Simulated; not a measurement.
# CdH3O6Rb, a composed functional: a self-consistent calculation at fixed positions

Program: an electronic-structure code (development build), plane waves with its own PAW datasets. The cell is a known structure type with other elements put in, then strained and with its atoms displaced. It was generated, and needn't be a real material.

## Input

Lengths are in Å, energies in eV and positions fractional. Keys for the starting density, mixing and convergence are left out.

```yaml
crystal:
  lattice:
    - [3.663459, 2.153775, 2.824879]
    - [-3.632305, 2.074692, 2.84285]
    - [-0.05291, -4.46522, 3.003226]
  atoms:
    - { symbol: Cd, position: [0.999757, 0.015442, 0.028268] }
    - { symbol: H, position: [0.034826, 0.081477, 0.472139] }
    - { symbol: H, position: [0.447669, 0.040055, 0.070885] }
    - { symbol: H, position: [0.079601, 0.456128, 0.023325] }
    - { symbol: O, position: [0.837132, 0.061036, 0.594004] }
    - { symbol: O, position: [0.577976, 0.825645, 0.075755] }
    - { symbol: O, position: [0.069623, 0.598559, 0.842277] }
    - { symbol: O, position: [0.265504, 0.07643, 0.595304] }
    - { symbol: O, position: [0.562131, 0.233708, 0.054133] }
    - { symbol: O, position: [0.074899, 0.564392, 0.239736] }
    - { symbol: Rb, position: [0.528388, 0.542941, 0.538055] }
kpoints:
  mp_grid: { grid: [4, 4, 4], shift: [0.5, 0.0, 0.0] }
magnetization:
  spin_polarized: false
scf:
  occupations: { method: fermi_dirac, width: 0.018 }
  lower_state_search: "off"
hamiltonian:
  pseudopotentials: { kind: paw }
  xc: { exchange: { slater: 0.41, rpbe: 0.59 }, correlation: lyp }
basis:
  ecutwfc: 420
```

## Result

- Free energy: -14787.0431 eV per cell, -1344.2766 eV per atom (its zero depends on the PAW datasets)
- Energy extrapolated to zero smearing: -14787.0320 eV per cell
- Valence electrons: 68
- k-points at the start of the run: 32
- Spin: not polarised

Electrons near each atom are the smooth valence density's integral over a sphere (radii in Å: Cd 1.40, H 0.66, O 0.95, Rb 1.40). The spheres may overlap, only waves up to 11 Å⁻¹ are summed, and the values aren't ionic charges.

| Atom | Electrons |
|---|---|
| Cd 1 | 18.41 |
| H 2 | 0.71 |
| H 3 | 0.84 |
| H 4 | 0.75 |
| O 5 | 5.37 |
| O 6 | 5.35 |
| O 7 | 5.38 |
| O 8 | 5.31 |
| O 9 | 5.43 |
| O 10 | 5.35 |
| Rb 11 | 7.47 |

Long-wave Fourier components of the smooth valence density, as its integral over the cell times exp(-iG·r), in electrons:

| h k l | d, Å | Re | Im |
|---|---|---|---|
| 0 0 1 | 5.374 | 15.2 | -1.02 |
| 1 0 0 | 5.094 | 13.3 | -0.41 |
| 0 1 0 | 5.054 | 14.5 | -0.40 |
| 1 0 -1 | 3.791 | 11.1 | 1.69 |
| 0 1 -1 | 3.721 | 10.3 | 0.69 |
| 1 -1 0 | 3.647 | 10.4 | 2.49 |
| 0 1 1 | 3.643 | 13.1 | 2.38 |
| 1 0 1 | 3.610 | 13.2 | 2.03 |
| 1 1 0 | 3.531 | 11.7 | 4.66 |
| 1 -1 -1 | 3.046 | -0.33 | -1.09 |
| 1 1 -1 | 3.019 | 2.60 | 4.24 |
| 1 -1 1 | 2.990 | 2.98 | 1.99 |
| 1 1 1 | 2.887 | 4.98 | 7.14 |
| 0 0 2 | 2.687 | 18.5 | -16.1 |

This state isn't known to be the ground state.
